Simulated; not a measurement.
# Zn13Fe, PBE: a self-consistent calculation at fixed positions

Program: an electronic-structure code (development build), plane waves with its own PAW datasets. The cell is strained, with displaced atoms. It was generated, and needn't be a real material.

## Input

Lengths are in Å, energies in eV and positions fractional. Keys for the starting density, mixing and convergence are left out.

```yaml
crystal:
  lattice:
    - [3.717927, 3.847614, 3.799758]
    - [3.541605, -3.771155, 3.886512]
    - [3.163383, 0.117184, -3.933403]
  atoms:
    - { symbol: Zn, position: [0.973033, 0.985193, 0.018022] }
    - { symbol: Fe, position: [0.985313, 0.034831, 0.501626] }
    - { symbol: Zn, position: [0.612344, 0.609562, 0.9282] }
    - { symbol: Zn, position: [0.376647, 0.396345, 0.086147] }
    - { symbol: Zn, position: [0.170657, 0.219575, 0.390941] }
    - { symbol: Zn, position: [0.767404, 0.780154, 0.641508] }
    - { symbol: Zn, position: [0.373237, 0.780968, 0.312623] }
    - { symbol: Zn, position: [0.214549, 0.614235, 0.668366] }
    - { symbol: Zn, position: [0.636997, 0.178156, 0.637802] }
    - { symbol: Zn, position: [0.7813, 0.356579, 0.315622] }
    - { symbol: Zn, position: [0.297636, 0.007886, 0.797191] }
    - { symbol: Zn, position: [0.022636, 0.640028, 0.204483] }
    - { symbol: Zn, position: [0.654042, 0.010351, 0.160492] }
    - { symbol: Zn, position: [0.984626, 0.362053, 0.785575] }
kpoints:
  mp_grid: { grid: [3, 3, 4], shift: [0.0, 0.0, 0.5] }
magnetization:
  spin_polarized: false
scf:
  occupations: { method: fermi_dirac }
  lower_state_search: "off"
hamiltonian:
  pseudopotentials: { kind: paw }
  xc: pbe
basis:
  ecutwfc: 420
```

## Result

- Free energy: -47625.9799 eV per cell, -3401.8557 eV per atom (its zero depends on the PAW datasets)
- Energy extrapolated to zero smearing: -47625.9037 eV per cell
- Valence electrons: 172
- k-points at the start of the run: 18
- Spin: not polarised

Electrons near each atom are the smooth valence density's integral over a sphere (radii in Å: Zn 1.40, Fe 1.40). The spheres may overlap, only waves up to 11 Å⁻¹ are summed, and the values aren't ionic charges.

| Atom | Electrons |
|---|---|
| Zn 1 | 11.68 |
| Fe 2 | 16.32 |
| Zn 3 | 11.43 |
| Zn 4 | 11.41 |
| Zn 5 | 11.78 |
| Zn 6 | 11.39 |
| Zn 7 | 11.36 |
| Zn 8 | 11.28 |
| Zn 9 | 11.45 |
| Zn 10 | 11.54 |
| Zn 11 | 11.45 |
| Zn 12 | 11.48 |
| Zn 13 | 11.48 |
| Zn 14 | 11.59 |

Long-wave Fourier components of the smooth valence density, as its integral over the cell times exp(-iG·r), in electrons:

| h k l | d, Å | Re | Im |
|---|---|---|---|
| 1 0 0 | 6.221 | 17.8 | 2.51 |
| 0 1 0 | 6.095 | 11.9 | -3.51 |
| 1 1 0 | 5.236 | 11.0 | -0.93 |
| 0 0 1 | 4.996 | -6.31 | -1.19 |
| 0 1 -1 | 4.111 | -10.2 | 6.11 |
| 1 0 -1 | 3.976 | -13.9 | -0.13 |
| 1 1 -1 | 3.890 | -11.4 | 11.8 |
| 1 0 1 | 3.819 | -14.9 | 1.83 |
| 1 -1 0 | 3.806 | 4.01 | 11.9 |
| 0 1 1 | 3.657 | -13.2 | 8.75 |
| 1 1 1 | 3.390 | 1.14 | -1.40 |
| 2 1 0 | 3.199 | -1.34 | -2.50 |
| 1 2 0 | 3.147 | 4.49 | -2.84 |
| 2 0 0 | 3.110 | -2.52 | -4.51 |

This state isn't known to be the ground state.
